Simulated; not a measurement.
# Hg2Tb, r2SCAN: a self-consistent calculation at fixed positions

Program: an electronic-structure code (development build), plane waves with its own PAW datasets. The cell is a known structure type with other elements put in, at an estimated volume. It was generated, and needn't be a real material.

## Input

Lengths are in Å, energies in eV and positions fractional. Keys for the starting density, mixing and convergence are left out.

```yaml
crystal:
  lattice:
    - [2.4891, 4.311247, 0.0]
    - [-2.4891, 4.311247, 0.0]
    - [0.0, 0.0, 3.593333]
  atoms:
    - { symbol: Hg, position: [0.3333, 0.3334, 0.46] }
    - { symbol: Hg, position: [0.6667, 0.6666, 0.54] }
    - { symbol: Tb, position: [0.0, 0.0, 0.0] }
kpoints:
  mp_grid: { grid: [4, 4, 5], shift: [0.0, 0.0, 0.0] }
magnetization:
  spin_polarized: false
scf:
  occupations: { method: fermi_dirac }
  lower_state_search: standard
hamiltonian:
  pseudopotentials: { kind: paw }
  xc: r2scan
basis:
  ecutwfc: 500
```

## Result

- Free energy: -37608.4988 eV per cell, -12536.1663 eV per atom (its zero depends on the PAW datasets)
- Energy extrapolated to zero smearing: -37608.3991 eV per cell
- Valence electrons: 59
- k-points at the start of the run: 42 (the crystal's symmetry wasn't imposed)
- Spin: not polarised

Electrons near each atom are the smooth valence density's integral over a sphere (radii in Å: Hg 1.40, Tb 1.40). The spheres may overlap, only waves up to 11 Å⁻¹ are summed, and the values aren't ionic charges.

| Atom | Electrons |
|---|---|
| Hg 1 | 18.66 |
| Hg 2 | 18.66 |
| Tb 3 | 16.70 |

Long-wave Fourier components of the smooth valence density, as its integral over the cell times exp(-iG·r), in electrons:

| h k l | d, Å | Re | Im |
|---|---|---|---|
| 0 1 0 | 4.311 | -1.37 | 0.00 |
| 1 0 0 | 4.311 | -1.35 | 0.00 |
| 1 1 0 | 4.311 | -1.35 | 0.00 |
| 0 0 1 | 3.593 | -14.6 | 0.00 |
| 0 1 1 | 2.760 | 17.1 | 0.00 |
| 0 1 -1 | 2.760 | 27.1 | 0.00 |
| 1 0 1 | 2.760 | 17.1 | 0.00 |
| 1 0 -1 | 2.760 | 27.1 | 0.00 |
| 1 1 1 | 2.760 | 27.1 | 0.00 |
| 1 1 -1 | 2.760 | 17.1 | 0.00 |
| 1 -1 0 | 2.489 | 30.6 | 0.00 |
| 1 2 0 | 2.489 | 30.6 | 0.00 |
| 2 1 0 | 2.489 | 30.6 | 0.00 |
| 0 2 0 | 2.156 | -0.10 | 0.00 |

This state isn't known to be the ground state.
